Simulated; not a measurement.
# TeLi2GeO6, BLYP: a self-consistent calculation at fixed positions

Program: an electronic-structure code (development build), plane waves with its own PAW datasets. The cell is a crystal's, with a point defect. It was generated, and needn't be a real material.

## Input

Lengths are in Å, energies in eV and positions fractional. Keys for the starting density, mixing and convergence are left out.

```yaml
crystal:
  lattice:
    - [2.509965, 4.494045, 0.009338]
    - [-2.369778, 4.413108, 0.015374]
    - [-0.052501, -2.955405, 4.776588]
  atoms:
    - { symbol: Te, position: [0.290849, 0.317374, 0.909983] }
    - { symbol: Li, position: [0.005223, 0.044379, 0.089511] }
    - { symbol: Ge, position: [0.530201, 0.522292, 0.531104] }
    - { symbol: Li, position: [0.821791, 0.828367, 0.494611] }
    - { symbol: O, position: [0.873435, 0.620921, 0.732812] }
    - { symbol: O, position: [0.214344, 0.921922, 0.741383] }
    - { symbol: O, position: [0.586791, 0.256467, 0.715932] }
    - { symbol: O, position: [0.115581, 0.428183, 0.266735] }
    - { symbol: O, position: [0.689246, 0.124488, 0.278713] }
    - { symbol: O, position: [0.479955, 0.682769, 0.271785] }
kpoints:
  mp_grid: { grid: [4, 5, 4], shift: [0.5, 0.0, 0.5] }
magnetization:
  spin_polarized: false
scf:
  occupations: { method: fermi_dirac }
  lower_state_search: "off"
hamiltonian:
  pseudopotentials: { kind: paw }
  xc: blyp
basis:
  ecutwfc: 420
```

## Result

- Free energy: -15125.3143 eV per cell, -1512.5314 eV per atom (its zero depends on the PAW datasets)
- Energy extrapolated to zero smearing: -15125.2597 eV per cell
- Valence electrons: 72
- k-points at the start of the run: 40
- Spin: not polarised

Electrons near each atom are the smooth valence density's integral over a sphere (radii in Å: Te 1.40, Li 1.40, Ge 1.40, O 0.95). The spheres may overlap, only waves up to 11 Å⁻¹ are summed, and the values aren't ionic charges.

| Atom | Electrons |
|---|---|
| Te 1 | 14.31 |
| Li 2 | 3.08 |
| Ge 3 | 14.52 |
| Li 4 | 4.22 |
| O 5 | 5.82 |
| O 6 | 5.72 |
| O 7 | 5.70 |
| O 8 | 5.57 |
| O 9 | 5.68 |
| O 10 | 5.69 |

Long-wave Fourier components of the smooth valence density, as its integral over the cell times exp(-iG·r), in electrons:

| h k l | d, Å | Re | Im |
|---|---|---|---|
| 0 0 1 | 4.785 | -5.68 | 7.11 |
| 1 1 -1 | 4.245 | -13.3 | 8.51 |
| 1 0 0 | 4.152 | -13.4 | -4.89 |
| 0 1 0 | 4.055 | -14.7 | -7.72 |
| 1 1 0 | 3.793 | 3.14 | 6.34 |
| 1 0 -1 | 3.711 | 5.14 | -12.5 |
| 0 1 -1 | 3.631 | 4.78 | -9.23 |
| 1 1 -2 | 2.786 | 10.5 | 10.5 |
| 1 0 1 | 2.766 | 12.1 | -12.1 |
| 0 1 1 | 2.741 | 8.63 | -10.6 |
| 2 1 -1 | 2.573 | 7.76 | -1.37 |
| 1 2 -1 | 2.500 | 5.34 | -3.17 |
| 1 -1 0 | 2.439 | 12.5 | -0.99 |
| 1 1 1 | 2.419 | -11.8 | 2.54 |

This state isn't known to be the ground state.
